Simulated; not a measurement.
# Co2Tb2Ti2, PBE0: a self-consistent calculation at fixed positions

Program: an electronic-structure code (development build), plane waves with its own PAW datasets. The cell is a known structure type with other elements put in, at an estimated volume. It was generated, and needn't be a real material.

## Input

Lengths are in Å, energies in eV and positions fractional. Keys for the starting density, mixing and convergence are left out.

```yaml
crystal:
  lattice:
    - [4.00566588, 0.0, 0.0]
    - [0.0, 4.00566588, 0.0]
    - [0.0, 0.0, 6.71240317]
  atoms:
    - { symbol: Co, position: [0.0, 0.0, 0.0] }
    - { symbol: Co, position: [0.5, 0.5, 0.0] }
    - { symbol: Tb, position: [0.0, 0.5, 0.33] }
    - { symbol: Tb, position: [0.5, 0.0, 0.67] }
    - { symbol: Ti, position: [0.0, 0.5, 0.83] }
    - { symbol: Ti, position: [0.5, 0.0, 0.17] }
kpoints:
  mp_grid: { grid: [3, 3, 2], shift: [0, 0, 0] }
magnetization:
  spin_polarized: false
scf:
  occupations: { method: fermi_dirac }
hamiltonian:
  pseudopotentials: { kind: paw }
  xc: pbe0
basis:
  ecutwfc: 420
```

## Result

The hybrid ran on the mesh above. Its free energy and density were then corrected to a 5×5×3 mesh, by adding the change that a PBE run showed between the two meshes.

- Free energy: -35118.5525 eV per cell, -5853.0921 eV per atom (its zero depends on the PAW datasets)
- Valence electrons: 96
- Spin: not polarised

Electrons near each atom are the smooth valence density's integral over a sphere (radii in Å: Co 1.39, Tb 1.40, Ti 1.40). The spheres may overlap, only waves up to 11 Å⁻¹ are summed, and the values aren't ionic charges.

| Atom | Electrons |
|---|---|
| Co 1 | 17.28 |
| Co 2 | 17.28 |
| Tb 3 | 16.78 |
| Tb 4 | 16.78 |
| Ti 5 | 11.30 |
| Ti 6 | 11.30 |

Long-wave Fourier components of the smooth valence density, as its integral over the cell times exp(-iG·r), in electrons:

| h k l | d, Å | Re | Im |
|---|---|---|---|
| 0 0 1 | 6.712 | 26.0 | 0.00 |
| 0 1 1 | 3.440 | -0.01 | 8.18 |
| 0 1 -1 | 3.440 | 0.01 | -8.18 |
| 1 0 1 | 3.440 | 0.00 | -8.17 |
| 1 0 -1 | 3.440 | 0.00 | 8.17 |
| 0 0 2 | 3.356 | 4.83 | 0.00 |
| 1 1 0 | 2.832 | -11.1 | -0.01 |
| 1 -1 0 | 2.832 | -11.1 | 0.03 |
| 1 1 1 | 2.610 | 27.0 | 0.01 |
| 1 1 -1 | 2.610 | 27.0 | 0.00 |
| 1 -1 1 | 2.610 | 27.0 | -0.02 |
| 1 -1 -1 | 2.610 | 27.0 | -0.02 |
| 0 1 2 | 2.573 | 0.00 | -27.6 |
| 0 1 -2 | 2.573 | 0.00 | 27.6 |

This state isn't known to be the ground state.
